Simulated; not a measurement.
# CH2F2, HSE06: a self-consistent calculation at fixed positions

Program: an electronic-structure code (development build), plane waves with its own PAW datasets. The system is an isolated atom, molecule or cluster in a periodic box.

## Input

Lengths are in Å, energies in eV and positions fractional. Keys for the starting density, mixing and convergence are left out.

```yaml
crystal:
  lattice:
    - [11.363763, 0.0, 0.0]
    - [0.0, 11.541369, 0.0]
    - [0.0, 0.0, 11.216599]
  atoms:
    - { symbol: C, position: [0.514094102, 0.485774701, 0.482330596] }
    - { symbol: H, position: [0.563142871, 0.410927314, 0.445273365] }
    - { symbol: H, position: [0.50249529, 0.487223043, 0.577174548] }
    - { symbol: F, position: [0.417349758, 0.501345103, 0.422825452] }
    - { symbol: F, position: [0.582650242, 0.589072686, 0.474448445] }
kpoints:
  mp_grid: { grid: [1, 1, 1], shift: [0, 0, 0] }
magnetization:
  spin_polarized: false
scf:
  occupations: { method: fermi_dirac }
hamiltonian:
  pseudopotentials: { kind: paw }
  xc: hse06
basis:
  ecutwfc: 420
```

## Result

- Free energy: -1898.2082 eV per cell, -379.6416 eV per atom (its zero depends on the PAW datasets)
- Valence electrons: 20
- k-points at the start of the run: 1
- Spin: not polarised

Electrons near each atom are the smooth valence density's integral over a sphere (radii in Å: C 1.06, H 0.66, F 0.96). The spheres may overlap, only waves up to 11 Å⁻¹ are summed, and the values aren't ionic charges.

| Atom | Electrons |
|---|---|
| C 1 | 5.24 |
| H 2 | 0.87 |
| H 3 | 0.92 |
| F 4 | 6.93 |
| F 5 | 6.81 |

Long-wave Fourier components of the smooth valence density, as its integral over the cell times exp(-iG·r), in electrons:

| h k l | d, Å | Re | Im |
|---|---|---|---|
| 0 1 0 | 11.541 | -18.3 | 2.95 |
| 1 0 0 | 11.364 | -17.5 | 0.72 |
| 0 0 1 | 11.217 | -18.4 | -4.67 |
| 1 1 0 | 8.098 | 14.4 | -2.56 |
| 1 -1 0 | 8.098 | 17.7 | 2.31 |
| 0 1 1 | 8.044 | 17.3 | 1.49 |
| 0 1 -1 | 8.044 | 16.3 | -7.23 |
| 1 0 1 | 7.983 | 15.3 | 2.95 |
| 1 0 -1 | 7.983 | 17.1 | -5.00 |
| 1 1 1 | 6.565 | -12.6 | -0.67 |
| 1 1 -1 | 6.565 | -13.8 | 6.30 |
| 1 -1 1 | 6.565 | -14.9 | -5.86 |
| 1 -1 -1 | 6.565 | -17.7 | 1.99 |
| 0 2 0 | 5.771 | 13.8 | -4.63 |

This state isn't known to be the ground state.
